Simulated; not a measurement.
# Y2Sn2Au2, r2SCAN: a self-consistent calculation at fixed positions

Program: an electronic-structure code (development build), plane waves with its own PAW datasets. The cell is a crystal's, with a point defect. It was generated, and needn't be a real material.

## Input

Lengths are in Å, energies in eV and positions fractional. Keys for the starting density, mixing and convergence are left out.

```yaml
crystal:
  lattice:
    - [2.424855, 4.02344, -0.109384]
    - [-2.386561, 4.001331, -0.032055]
    - [-0.12299, -0.129877, 7.444927]
  atoms:
    - { symbol: "Y", position: [0.671495, 0.670382, 0.469719] }
    - { symbol: Sn, position: [0.33697, 0.326375, 0.971779] }
    - { symbol: Sn, position: [0.99292, 0.027657, 0.249499] }
    - { symbol: "Y", position: [0.998986, 0.984484, 0.743668] }
    - { symbol: Au, position: [0.680417, 0.674998, 0.074811] }
    - { symbol: Au, position: [0.34728, 0.329849, 0.566009] }
kpoints:
  mp_grid: { grid: [4, 5, 3], shift: [0.0, 0.0, 0.0] }
magnetization:
  spin_polarized: false
scf:
  occupations: { method: fermi_dirac }
  lower_state_search: "off"
hamiltonian:
  pseudopotentials: { kind: paw }
  xc: r2scan
basis:
  ecutwfc: 500
```

## Result

- Free energy: -46126.0731 eV per cell, -7687.6789 eV per atom (its zero depends on the PAW datasets)
- Energy extrapolated to zero smearing: -46126.0061 eV per cell
- Valence electrons: 88
- k-points at the start of the run: 31
- Spin: not polarised

Electrons near each atom are the smooth valence density's integral over a sphere (radii in Å: Y 1.40, Sn 1.40, Au 1.40). The spheres may overlap, only waves up to 11 Å⁻¹ are summed, and the values aren't ionic charges.

| Atom | Electrons |
|---|---|
| Y 1 | 8.99 |
| Sn 2 | 12.28 |
| Sn 3 | 12.22 |
| Y 4 | 8.86 |
| Au 5 | 17.91 |
| Au 6 | 18.07 |

Long-wave Fourier components of the smooth valence density, as the integral over the cell of the density times exp(-iG·r), in electrons:

| h k l | d, Å | Re | Im |
|---|---|---|---|
| 0 0 1 | 7.439 | 2.29 | -3.61 |
| 1 0 0 | 4.140 | -6.00 | -0.76 |
| 0 1 0 | 4.109 | -4.72 | -3.73 |
| 1 1 0 | 4.010 | -7.38 | 3.82 |
| 0 0 2 | 3.719 | 16.4 | -16.0 |
| 1 0 -1 | 3.690 | -13.2 | 11.7 |
| 0 1 1 | 3.612 | 9.44 | 4.89 |
| 1 1 -1 | 3.583 | 10.3 | -5.59 |
| 0 1 -1 | 3.582 | -11.6 | 11.0 |
| 1 0 1 | 3.549 | 12.6 | 3.67 |
| 1 1 1 | 3.480 | -17.2 | -9.42 |
| 1 0 -2 | 2.832 | -27.7 | -8.56 |
| 1 1 -2 | 2.776 | -25.0 | -1.75 |
| 0 1 2 | 2.771 | -22.3 | 3.03 |

This state isn't known to be the ground state.
